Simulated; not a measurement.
# Se4Mo2, PBEsol: a self-consistent calculation at fixed positions

Program: an electronic-structure code (development build), plane waves with its own PAW datasets. The cell is strained, with displaced atoms. It was generated, and needn't be a real material.

## Input

Lengths are in Å, energies in eV and positions fractional. Keys for the starting density, mixing and convergence are left out.

```yaml
crystal:
  lattice:
    - [1.697451, 2.905805, -0.032932]
    - [-1.730875, 2.925102, -0.029151]
    - [-0.014835, -0.140628, 13.144474]
  atoms:
    - { symbol: Se, position: [0.329532, 0.355764, 0.633354] }
    - { symbol: Se, position: [0.607558, 0.62944, 0.129635] }
    - { symbol: Se, position: [0.312406, 0.369152, 0.86684] }
    - { symbol: Se, position: [0.636841, 0.709109, 0.379509] }
    - { symbol: Mo, position: [0.361243, 0.282639, 0.244011], spin: 2, spin_axis: [-0.67742, -0.67373, -0.29527] }
    - { symbol: Mo, position: [0.660946, 0.701807, 0.743497], spin: 2, spin_axis: [-0.42731, 0.27423, -0.86151] }
kpoints:
  mp_grid: { grid: [6, 6, 2], shift: [0.0, 0.0, 0.5] }
magnetization:
  noncollinear: true
  spin_orbit: false
scf:
  occupations: { method: fermi_dirac, width: 0.0218 }
hamiltonian:
  pseudopotentials: { kind: paw }
  xc: pbesol
basis:
  ecutwfc: 420
```

## Result

- Free energy: -31494.7916 eV per cell, -5249.1319 eV per atom (its zero depends on the PAW datasets)
- Energy extrapolated to zero smearing: -31494.7911 eV per cell
- Valence electrons: 92
- k-points at the start of the run: 36
- Spin: spinor wavefunctions, with every site's spin moment under 0.01 μB

Electrons near each atom are the smooth valence density's integral over a sphere (radii in Å: Se 1.40, Mo 1.40). The spheres may overlap, only waves up to 11 Å⁻¹ are summed, and the values aren't ionic charges.

| Atom | Electrons |
|---|---|
| Se 1 | 15.31 |
| Se 2 | 15.27 |
| Se 3 | 15.11 |
| Se 4 | 14.97 |
| Mo 5 | 12.77 |
| Mo 6 | 12.93 |

Long-wave Fourier components of the smooth valence density, as its integral over the cell times exp(-iG·r), in electrons:

| h k l | d, Å | Re | Im |
|---|---|---|---|
| 0 0 1 | 13.142 | -0.67 | 1.11 |
| 0 0 2 | 6.571 | -27.2 | -1.90 |
| 0 0 3 | 4.381 | -1.46 | -2.99 |
| 0 0 4 | 3.286 | -28.6 | 5.27 |
| 0 1 0 | 2.970 | -28.1 | 1.70 |
| 1 0 0 | 2.941 | -33.5 | -3.86 |
| 1 1 0 | 2.915 | -23.4 | 0.27 |
| 0 1 -1 | 2.902 | -13.8 | 1.47 |
| 0 1 1 | 2.891 | 6.87 | -6.12 |
| 1 0 -1 | 2.877 | -12.6 | -6.85 |
| 1 0 1 | 2.862 | 12.6 | 2.71 |
| 1 1 -1 | 2.859 | 21.4 | 2.60 |
| 1 1 1 | 2.833 | -11.8 | -3.67 |
| 0 1 -2 | 2.715 | 7.97 | -2.18 |

This state isn't known to be the ground state.
